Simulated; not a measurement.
# Ag2GdIn, PBE: a self-consistent calculation at fixed positions

Program: an electronic-structure code (development build), plane waves with its own PAW datasets. The cell matches entry 1509805 of the Crystallography Open Database, at 1.036 times its volume per atom.

## Input

Lengths are in Å, energies in eV and positions fractional. Keys for the starting density, mixing and convergence are left out.

```yaml
crystal:
  lattice:
    - [0.0, 3.523599, 3.523599]
    - [3.523599, 0.0, 3.523599]
    - [3.523599, 3.523599, 0.0]
  atoms:
    - { symbol: Ag, position: [0.25, 0.25, 0.25] }
    - { symbol: Ag, position: [0.75, 0.75, 0.75] }
    - { symbol: Gd, position: [0.0, 0.0, 0.0] }
    - { symbol: In, position: [0.5, 0.5, 0.5] }
kpoints:
  mp_grid: { grid: [5, 5, 5], shift: [0.0, 0.0, 0.0] }
magnetization:
  spin_polarized: false
scf:
  occupations: { method: tetrahedron }
  lower_state_search: "off"
hamiltonian:
  pseudopotentials: { kind: paw }
  xc: pbe
basis:
  ecutwfc: 420
```

## Result

- Free energy: -30105.0141 eV per cell, -7526.2535 eV per atom (its zero depends on the PAW datasets)
- Valence electrons: 69
- k-points at the start of the run: 10
- Spin: not polarised

Electrons near each atom are the smooth valence density's integral over a sphere (radii in Å: Ag 1.40, Gd 1.40, In 1.40). The spheres may overlap, only waves up to 11 Å⁻¹ are summed, and the values aren't ionic charges.

| Atom | Electrons |
|---|---|
| Ag 1 | 18.09 |
| Ag 2 | 18.09 |
| Gd 3 | 15.86 |
| In 4 | 11.44 |

Long-wave Fourier components of the smooth valence density, as its integral over the cell times exp(-iG·r), in electrons:

| h k l | d, Å | Re | Im |
|---|---|---|---|
| 0 0 1 | 4.069 | 3.56 | 0.00 |
| 0 1 0 | 4.069 | 3.56 | 0.00 |
| 1 0 0 | 4.069 | 3.56 | 0.00 |
| 1 1 1 | 4.069 | 3.56 | 0.00 |
| 0 1 1 | 3.524 | -7.55 | 0.00 |
| 1 0 1 | 3.524 | -7.55 | 0.00 |
| 1 1 0 | 3.524 | -7.55 | 0.00 |
| 0 1 -1 | 2.492 | 36.6 | 0.00 |
| 1 0 -1 | 2.492 | 36.6 | 0.00 |
| 1 1 2 | 2.492 | 36.6 | 0.00 |
| 1 -1 0 | 2.492 | 36.6 | 0.00 |
| 1 2 1 | 2.492 | 36.6 | 0.00 |
| 2 1 1 | 2.492 | 36.6 | 0.00 |
| 0 1 2 | 2.125 | 2.13 | 0.00 |

A later search on this cell and these settings reached a state 24 meV per atom lower, so the state above isn't the ground state.
